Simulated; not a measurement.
# Y2Li2F8, r2SCAN: a self-consistent calculation at fixed positions

Program: an electronic-structure code (development build), plane waves with its own PAW datasets. The cell is strained, with displaced atoms. It was generated, and needn't be a real material.

## Input

Lengths are in Å, energies in eV and positions fractional. Keys for the starting density, mixing and convergence are left out.

```yaml
crystal:
  lattice:
    - [-0.043154, 5.110083, 0.004239]
    - [5.117142, -0.043154, -0.004838]
    - [2.542025, 2.529057, -5.299591]
  atoms:
    - { symbol: "Y", position: [0.494012, 0.450559, 0.013493] }
    - { symbol: "Y", position: [0.275657, 0.772213, 0.455338] }
    - { symbol: Li, position: [0.014493, 0.004194, 0.98196] }
    - { symbol: Li, position: [0.766938, 0.27385, 0.484601] }
    - { symbol: F, position: [0.246365, 0.290301, 0.845476] }
    - { symbol: F, position: [0.088883, 0.182249, 0.33246] }
    - { symbol: F, position: [0.919747, 0.808319, 0.850767] }
    - { symbol: F, position: [0.570328, 0.472818, 0.358174] }
    - { symbol: F, position: [0.527422, 0.942445, 0.656973] }
    - { symbol: F, position: [0.67182, 0.07039, 0.141289] }
    - { symbol: F, position: [0.819865, 0.406253, 0.643465] }
    - { symbol: F, position: [0.164825, 0.773699, 0.145791] }
kpoints:
  mp_grid: { grid: [4, 4, 4], shift: [0.0, 0.5, 0.0] }
magnetization:
  spin_polarized: false
scf:
  occupations: { method: methfessel_paxton, width: 0.0479 }
  lower_state_search: "off"
hamiltonian:
  pseudopotentials: { kind: paw }
  xc: r2scan
basis:
  ecutwfc: 500
```

## Result

- Free energy: -14629.8905 eV per cell, -1219.1575 eV per atom (its zero depends on the PAW datasets)
- Energy extrapolated to zero smearing: -14629.8905 eV per cell
- Valence electrons: 84
- k-points at the start of the run: 32
- Spin: not polarised

Electrons near each atom are the smooth valence density's integral over a sphere (radii in Å: Y 1.40, Li 1.40, F 0.96). The spheres may overlap, only waves up to 11 Å⁻¹ are summed, and the values aren't ionic charges.

| Atom | Electrons |
|---|---|
| Y 1 | 8.77 |
| Y 2 | 8.71 |
| Li 3 | 6.78 |
| Li 4 | 7.13 |
| F 5 | 6.79 |
| F 6 | 6.80 |
| F 7 | 6.75 |
| F 8 | 6.78 |
| F 9 | 6.74 |
| F 10 | 6.81 |
| F 11 | 6.79 |
| F 12 | 6.78 |

Long-wave Fourier components of the smooth valence density, as the integral over the cell of the density times exp(-iG·r), in electrons:

| h k l | d, Å | Re | Im |
|---|---|---|---|
| 0 0 1 | 5.299 | 0.94 | -2.46 |
| 0 1 1 | 4.611 | 1.80 | -0.96 |
| 1 0 0 | 4.606 | -3.99 | -2.40 |
| 0 1 0 | 4.604 | 0.39 | -2.11 |
| 1 0 1 | 4.600 | -3.23 | 0.57 |
| 1 -1 0 | 3.646 | 0.29 | -4.48 |
| 1 1 1 | 3.585 | -1.63 | 2.04 |
| 1 -1 -1 | 3.007 | 13.0 | -3.03 |
| 1 -1 1 | 3.000 | 15.7 | -1.34 |
| 1 1 2 | 2.970 | 16.7 | 1.68 |
| 1 1 0 | 2.969 | 12.0 | 0.40 |
| 0 1 2 | 2.910 | -0.47 | -4.11 |
| 1 0 -1 | 2.908 | 6.97 | -4.21 |
| 0 1 -1 | 2.905 | 3.34 | 1.77 |

This state isn't known to be the ground state.
